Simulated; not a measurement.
# Fe2Ti2O6Co5Pr, a composed functional: a self-consistent calculation at fixed positions

Program: an electronic-structure code (development build), plane waves with its own PAW datasets. The cell is a stack of two films. It was generated, and needn't be a real material.

## Input

Lengths are in Å, energies in eV and positions fractional. Keys for the starting density, mixing and convergence are left out.

```yaml
crystal:
  lattice:
    - [4.908177, 0.002442, -0.001513]
    - [2.451971, -4.260152, -0.005227]
    - [-0.002955, 0.010082, 9.585968]
  atoms:
    - { symbol: Fe, position: [0.638038, 0.16021, 0.435984] }
    - { symbol: Fe, position: [0.002722, 0.500627, 0.358198] }
    - { symbol: Ti, position: [0.629153, 0.161942, 0.13773] }
    - { symbol: Ti, position: [0.268844, 0.855698, 0.178395] }
    - { symbol: O, position: [0.319664, 0.519203, 0.278938] }
    - { symbol: O, position: [0.915934, 0.145591, 0.266874] }
    - { symbol: O, position: [0.620091, 0.891143, 0.271983] }
    - { symbol: O, position: [0.559391, 0.499653, 0.037048] }
    - { symbol: O, position: [0.96857, 0.864627, 0.031044] }
    - { symbol: O, position: [0.319112, 0.135992, 0.071199] }
    - { symbol: Co, position: [0.46691, 0.191309, 0.647159] }
    - { symbol: Co, position: [0.070201, 0.138257, 0.638952] }
    - { symbol: Co, position: [0.500095, 0.711467, 0.642008] }
    - { symbol: Co, position: [0.335726, 0.047688, 0.818942] }
    - { symbol: Co, position: [0.738074, 0.293027, 0.815629] }
    - { symbol: Pr, position: [0.011614, 0.654712, 0.826438] }
kpoints:
  mp_grid: { grid: [4, 4, 2], shift: [0.5, 0.5, 0.5] }
magnetization:
  spin_polarized: false
scf:
  occupations: { method: fermi_dirac }
  lower_state_search: standard
hamiltonian:
  pseudopotentials: { kind: paw }
  xc: { exchange: r2scan, correlation: pbesol }
basis:
  ecutwfc: 500
```

## Result

- Free energy: -50048.9720 eV per cell, -3128.0607 eV per atom (its zero depends on the PAW datasets)
- Energy extrapolated to zero smearing: -50048.7063 eV per cell
- Valence electrons: 190
- k-points at the start of the run: 16
- Spin: not polarised

Electrons near each atom are the smooth valence density's integral over a sphere (radii in Å: Fe 1.40, Ti 1.40, O 0.95, Co 1.39, Pr 1.40). The spheres may overlap, only waves up to 11 Å⁻¹ are summed, and the values aren't ionic charges.

| Atom | Electrons |
|---|---|
| Fe 1 | 15.59 |
| Fe 2 | 15.71 |
| Ti 3 | 13.30 |
| Ti 4 | 12.44 |
| O 5 | 5.89 |
| O 6 | 5.90 |
| O 7 | 5.83 |
| O 8 | 5.75 |
| O 9 | 5.82 |
| O 10 | 5.90 |
| Co 11 | 17.64 |
| Co 12 | 17.44 |
| Co 13 | 16.96 |
| Co 14 | 17.44 |
| Co 15 | 16.88 |
| Pr 16 | 10.64 |

Long-wave Fourier components of the smooth valence density, as its integral over the cell times exp(-iG·r), in electrons:

| h k l | d, Å | Re | Im |
|---|---|---|---|
| 0 0 1 | 9.586 | -9.25 | 19.9 |
| 0 0 2 | 4.793 | -37.9 | -11.8 |
| 0 1 0 | 4.261 | 24.2 | -34.0 |
| 1 0 0 | 4.255 | -21.9 | -0.58 |
| 1 1 0 | 4.252 | 2.77 | -2.02 |
| 0 1 -1 | 3.897 | -10.3 | 0.67 |
| 0 1 1 | 3.891 | 17.6 | 19.9 |
| 1 0 1 | 3.890 | 9.56 | -15.8 |
| 1 1 -1 | 3.889 | -14.7 | 1.39 |
| 1 0 -1 | 3.888 | -3.21 | 8.01 |
| 1 1 1 | 3.884 | 35.8 | -1.29 |
| 0 0 3 | 3.195 | 10.9 | -8.27 |
| 0 1 -2 | 3.188 | -6.56 | 23.8 |
| 1 1 -2 | 3.183 | 19.1 | 29.1 |

This state isn't known to be the ground state.
